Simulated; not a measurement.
# Eu4Ga4Ge4, r2SCAN: a self-consistent calculation at fixed positions

Program: an electronic-structure code (development build), plane waves with its own PAW datasets. The cell is strained, with displaced atoms. It was generated, and needn't be a real material.

## Input

Lengths are in Å, energies in eV and positions fractional. Keys for the starting density, mixing and convergence are left out.

```yaml
crystal:
  lattice:
    - [2.109814, 3.791152, -0.081902]
    - [-2.093147, 3.78153, -0.012598]
    - [-0.293184, -0.230808, 17.394815]
  atoms:
    - { symbol: Eu, position: [0.010538, 0.034464, 0.008691] }
    - { symbol: Eu, position: [0.9496, 0.983773, 0.515176] }
    - { symbol: Eu, position: [0.931767, 0.011264, 0.255444] }
    - { symbol: Eu, position: [0.994836, 0.036694, 0.7517] }
    - { symbol: Ga, position: [0.660409, 0.67087, 0.156283] }
    - { symbol: Ga, position: [0.403206, 0.294363, 0.639938] }
    - { symbol: Ga, position: [0.608909, 0.742687, 0.356452] }
    - { symbol: Ga, position: [0.322128, 0.338626, 0.858329] }
    - { symbol: Ge, position: [0.293893, 0.35762, 0.106516] }
    - { symbol: Ge, position: [0.6658, 0.72659, 0.619662] }
    - { symbol: Ge, position: [0.372605, 0.33028, 0.381182] }
    - { symbol: Ge, position: [0.588695, 0.666325, 0.887431] }
kpoints:
  mp_grid: { grid: [5, 5, 1], shift: [0.5, 0.0, 0.0] }
magnetization:
  spin_polarized: false
scf:
  occupations: { method: fermi_dirac }
  lower_state_search: standard
hamiltonian:
  pseudopotentials: { kind: paw }
  xc: r2scan
basis:
  ecutwfc: 500
```

## Result

- Free energy: -67470.0045 eV per cell, -5622.5004 eV per atom (its zero depends on the PAW datasets)
- Energy extrapolated to zero smearing: -67469.7472 eV per cell
- Valence electrons: 176
- k-points at the start of the run: 13
- Spin: not polarised

Electrons near each atom are the smooth valence density's integral over a sphere (radii in Å: Eu 1.40, Ga 1.40, Ge 1.40). The spheres may overlap, only waves up to 11 Å⁻¹ are summed, and the values aren't ionic charges.

| Atom | Electrons |
|---|---|
| Eu 1 | 14.72 |
| Eu 2 | 14.73 |
| Eu 3 | 14.77 |
| Eu 4 | 14.72 |
| Ga 5 | 12.13 |
| Ga 6 | 12.42 |
| Ga 7 | 12.23 |
| Ga 8 | 12.19 |
| Ge 9 | 13.07 |
| Ge 10 | 13.30 |
| Ge 11 | 13.13 |
| Ge 12 | 13.10 |

Long-wave Fourier components of the smooth valence density, as the integral over the cell of the density times exp(-iG·r), in electrons:

| h k l | d, Å | Re | Im |
|---|---|---|---|
| 0 0 1 | 17.383 | -0.17 | 0.27 |
| 0 0 2 | 8.692 | -5.76 | -2.53 |
| 0 0 3 | 5.795 | 4.18 | 4.56 |
| 0 0 4 | 4.346 | -32.2 | -8.68 |
| 1 1 0 | 3.785 | 5.14 | 6.07 |
| 1 1 -1 | 3.719 | 1.28 | -15.7 |
| 1 0 0 | 3.679 | -7.71 | 4.79 |
| 1 1 1 | 3.679 | 5.29 | -9.41 |
| 0 1 0 | 3.667 | 11.9 | -1.82 |
| 1 0 -1 | 3.630 | -0.81 | -10.0 |
| 0 1 1 | 3.601 | -2.88 | -2.98 |
| 0 1 -1 | 3.576 | -14.7 | -5.77 |
| 1 0 1 | 3.570 | 10.6 | -11.0 |
| 1 1 -2 | 3.503 | -1.29 | -3.44 |

This state isn't known to be the ground state. Spin polarisation was switched off, and a magnetic state may lie much lower.
